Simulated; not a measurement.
# Ni2Ti2O6, r2SCAN: a self-consistent calculation at fixed positions

Program: an electronic-structure code (development build), plane waves with its own PAW datasets. The cell is a slab in vacuum. It was generated, and needn't be a real material.

## Input

Lengths are in Å, energies in eV and positions fractional. Keys for the starting density, mixing and convergence are left out.

```yaml
crystal:
  lattice:
    - [5.340708, 0.0, 0.0]
    - [-0.040351, 5.004506, 0.0]
    - [0.0, 0.0, 19.73991559]
  atoms:
    - { symbol: Ni, position: [0.021172, 0.314706, 0.43059961], spin: 2.0 }
    - { symbol: Ni, position: [0.636184, 0.309027, 0.53313511], spin: 2.0 }
    - { symbol: Ti, position: [0.121894, 0.810036, 0.53756677], spin: 1.0 }
    - { symbol: Ti, position: [0.507805, 0.794114, 0.43641773], spin: 1.0 }
    - { symbol: O, position: [0.497668, 0.64981, 0.51494518] }
    - { symbol: O, position: [0.358554, 0.125252, 0.56646199] }
    - { symbol: O, position: [0.648742, 0.15298, 0.45301254] }
    - { symbol: O, position: [0.179009, 0.951716, 0.45451246] }
    - { symbol: O, position: [0.85511, 0.996923, 0.56940039] }
    - { symbol: O, position: [0.984418, 0.451584, 0.51660173] }
kpoints:
  mp_grid: { grid: [4, 4, 1], shift: [0.0, 0.5, 0.0] }
magnetization:
  spin_polarized: true
scf:
  occupations: { method: fermi_dirac }
hamiltonian:
  pseudopotentials: { kind: paw }
  xc: r2scan
efield:
  axis: 3
  dipole_correction: true
basis:
  ecutwfc: 500
```

## Result

- Free energy: -20108.6910 eV per cell, -2010.8691 eV per atom (its zero depends on the PAW datasets)
- Energy extrapolated to zero smearing: -20108.6525 eV per cell
- Valence electrons: 96
- k-points at the start of the run: 8
- Spin: collinear
- Total spin moment of the cell: about 4.0 μB

Electrons near each atom are the smooth valence density's integral over a sphere (radii in Å: Ni 1.38, Ti 1.40, O 0.95). The spheres may overlap, only waves up to 11 Å⁻¹ are summed, and the values aren't ionic charges. The spin moments are the program's own, from other spheres that don't overlap.

| Atom | Electrons | Spin moment, μB |
|---|---|---|
| Ni 1 | 17.36 | 1.33 |
| Ni 2 | 18.35 | 1.61 |
| Ti 3 | 11.81 | -0.01 |
| Ti 4 | 11.69 | -0.17 |
| O 5 | 5.79 | 0.07 |
| O 6 | 5.49 | 0.71 |
| O 7 | 5.71 | 0.15 |
| O 8 | 5.76 | 0.06 |
| O 9 | 5.61 | 0.18 |
| O 10 | 5.71 | 0.17 |

Long-wave Fourier components of the smooth valence density, as the integral over the cell of the density times exp(-iG·r), in electrons:

| h k l | d, Å | Re | Im |
|---|---|---|---|
| 0 0 1 | 19.740 | -90.1 | -2.86 |
| 0 0 2 | 9.870 | 74.0 | 4.39 |
| 0 0 3 | 6.580 | -51.2 | -3.77 |
| 1 0 0 | 5.340 | 1.75 | 3.79 |
| 1 0 1 | 5.155 | -3.07 | -6.95 |
| 1 0 -1 | 5.155 | 0.90 | -0.72 |
| 0 1 0 | 5.005 | 3.51 | -15.4 |
| 0 0 4 | 4.935 | 26.3 | 0.89 |
| 0 1 1 | 4.851 | -3.86 | 16.3 |
| 0 1 -1 | 4.851 | -1.55 | 12.2 |
| 1 0 2 | 4.697 | 2.98 | 9.59 |
| 1 0 -2 | 4.697 | -4.45 | -1.73 |
| 0 1 2 | 4.463 | 2.43 | -13.9 |
| 0 1 -2 | 4.463 | -1.49 | -7.68 |

This state isn't known to be the ground state.
